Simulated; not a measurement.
# GeRbI3, PBE0 with spin-orbit coupling: a self-consistent calculation at fixed positions

Program: an electronic-structure code (development build), plane waves with its own PAW datasets. The cell matches entry 1535399 of the Crystallography Open Database, at 1.037 times its volume per atom.

## Input

Lengths are in Å, energies in eV and positions fractional. Keys for the starting density, mixing and convergence are left out.

```yaml
crystal:
  lattice:
    - [6.067344, 0.0, 0.0]
    - [0.0, 6.067344, 0.0]
    - [0.0, 0.0, 6.067344]
  atoms:
    - { symbol: Ge, position: [0.0, 0.0, 0.0] }
    - { symbol: Rb, position: [0.5, 0.5, 0.5] }
    - { symbol: I, position: [0.5, 0.0, 0.0] }
    - { symbol: I, position: [0.0, 0.5, 0.0] }
    - { symbol: I, position: [0.0, 0.0, 0.5] }
kpoints:
  mp_grid: { grid: [2, 2, 2], shift: [0, 0, 0] }
magnetization:
  noncollinear: true
  spin_orbit: true
scf:
  occupations: { method: fermi_dirac, width: 0.1409 }
hamiltonian:
  pseudopotentials: { kind: paw_fr }
  xc: pbe0
basis:
  ecutwfc: 420
```

## Result

The hybrid ran on the mesh above. Its free energy and density were then corrected to a 3×3×3 mesh, by adding the change that a PBE run showed between the two meshes.

- Free energy: -30111.7489 eV per cell, -6022.3498 eV per atom (its zero depends on the PAW datasets)
- Valence electrons: 74
- k-points at the start of the run: 4
- Spin: spinor wavefunctions, with every site's spin moment under 0.01 μB

Electrons near each atom are the smooth valence density's integral over a sphere (radii in Å: Ge 1.40, Rb 1.40, I 1.40). The spheres may overlap, only waves up to 11 Å⁻¹ are summed, and the values aren't ionic charges.

| Atom | Electrons |
|---|---|
| Ge 1 | 12.29 |
| Rb 2 | 7.43 |
| I 3 | 15.08 |
| I 4 | 15.08 |
| I 5 | 15.08 |

Long-wave Fourier components of the smooth valence density, as the integral over the cell of the density times exp(-iG·r), in electrons:

| h k l | d, Å | Re | Im |
|---|---|---|---|
| 0 0 1 | 6.067 | 20.0 | 0.00 |
| 0 1 0 | 6.067 | 20.0 | 0.00 |
| 1 0 0 | 6.067 | 20.0 | 0.00 |
| 0 1 1 | 4.290 | 3.97 | 0.00 |
| 0 1 -1 | 4.290 | 3.97 | 0.00 |
| 1 0 1 | 4.290 | 3.97 | 0.00 |
| 1 0 -1 | 4.290 | 3.97 | 0.00 |
| 1 1 0 | 4.290 | 3.97 | 0.00 |
| 1 -1 0 | 4.290 | 3.97 | 0.00 |
| 1 1 1 | 3.503 | -28.9 | 0.00 |
| 1 1 -1 | 3.503 | -28.9 | 0.00 |
| 1 -1 1 | 3.503 | -28.9 | 0.00 |
| 1 -1 -1 | 3.503 | -28.9 | 0.00 |
| 0 0 2 | 3.034 | 44.4 | 0.00 |

This state isn't known to be the ground state.
